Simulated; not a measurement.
# Si2Ca4Ir4, HSE06: a self-consistent calculation at fixed positions

Program: an electronic-structure code (development build), plane waves with its own PAW datasets. The cell is strained, with displaced atoms. It was generated, and needn't be a real material.

## Input

Lengths are in Å, energies in eV and positions fractional. Keys for the starting density, mixing and convergence are left out.

```yaml
crystal:
  lattice:
    - [4.803996, 2.897593, 0.031685]
    - [4.896154, -3.050368, 0.034105]
    - [1.251425, -0.017496, -7.233357]
  atoms:
    - { symbol: Si, position: [0.562352, 0.431453, 0.754941] }
    - { symbol: Si, position: [0.42737, 0.548879, 0.248514] }
    - { symbol: Ca, position: [0.732668, 0.936269, 0.175206] }
    - { symbol: Ca, position: [0.031272, 0.261951, 0.368793] }
    - { symbol: Ca, position: [0.279531, 0.03094, 0.871864] }
    - { symbol: Ca, position: [0.985101, 0.738519, 0.654177] }
    - { symbol: Ir, position: [0.769034, 0.522832, 0.974886] }
    - { symbol: Ir, position: [0.512994, 0.254778, 0.52015] }
    - { symbol: Ir, position: [0.20653, 0.5028, 0.015276] }
    - { symbol: Ir, position: [0.519095, 0.744168, 0.464677] }
kpoints:
  mp_grid: { grid: [2, 2, 2], shift: [0, 0, 0] }
magnetization:
  spin_polarized: false
scf:
  occupations: { method: cold, width: 0.0302 }
hamiltonian:
  pseudopotentials: { kind: paw }
  xc: hse06
basis:
  ecutwfc: 420
```

## Result

The hybrid ran on the mesh above. Its free energy and density were then corrected to a 4×4×3 mesh, by adding the change that a PBE run showed between the two meshes.

- Free energy: -56297.3062 eV per cell, -5629.7306 eV per atom (its zero depends on the PAW datasets)
- Valence electrons: 116
- k-points at the start of the run: 8
- Spin: not polarised

Electrons near each atom are the smooth valence density's integral over a sphere (radii in Å: Si 1.40, Ca 1.40, Ir 1.40). The spheres may overlap, only waves up to 11 Å⁻¹ are summed, and the values aren't ionic charges.

| Atom | Electrons |
|---|---|
| Si 1 | 3.87 |
| Si 2 | 3.86 |
| Ca 3 | 8.59 |
| Ca 4 | 8.49 |
| Ca 5 | 8.47 |
| Ca 6 | 8.51 |
| Ir 7 | 16.17 |
| Ir 8 | 16.21 |
| Ir 9 | 16.21 |
| Ir 10 | 16.13 |

Long-wave Fourier components of the smooth valence density, as its integral over the cell times exp(-iG·r), in electrons:

| h k l | d, Å | Re | Im |
|---|---|---|---|
| 0 0 1 | 7.242 | -0.54 | -1.22 |
| 0 1 0 | 5.121 | -20.2 | 3.54 |
| 1 0 0 | 4.981 | -14.1 | 2.44 |
| 1 1 0 | 4.783 | -11.8 | 0.23 |
| 0 1 1 | 4.365 | -18.6 | 1.95 |
| 1 1 1 | 4.330 | -10.0 | 0.74 |
| 1 0 1 | 4.279 | 25.6 | -1.83 |
| 0 1 -1 | 4.019 | -14.1 | 4.73 |
| 1 0 -1 | 3.949 | 14.7 | -4.69 |
| 1 1 -1 | 3.721 | -6.18 | -2.75 |
| 0 0 2 | 3.621 | 34.5 | 5.32 |
| 1 1 2 | 3.145 | 28.0 | -5.16 |
| 0 1 2 | 3.086 | -14.7 | -1.86 |
| 1 0 2 | 3.056 | -8.71 | -3.57 |

This state isn't known to be the ground state.
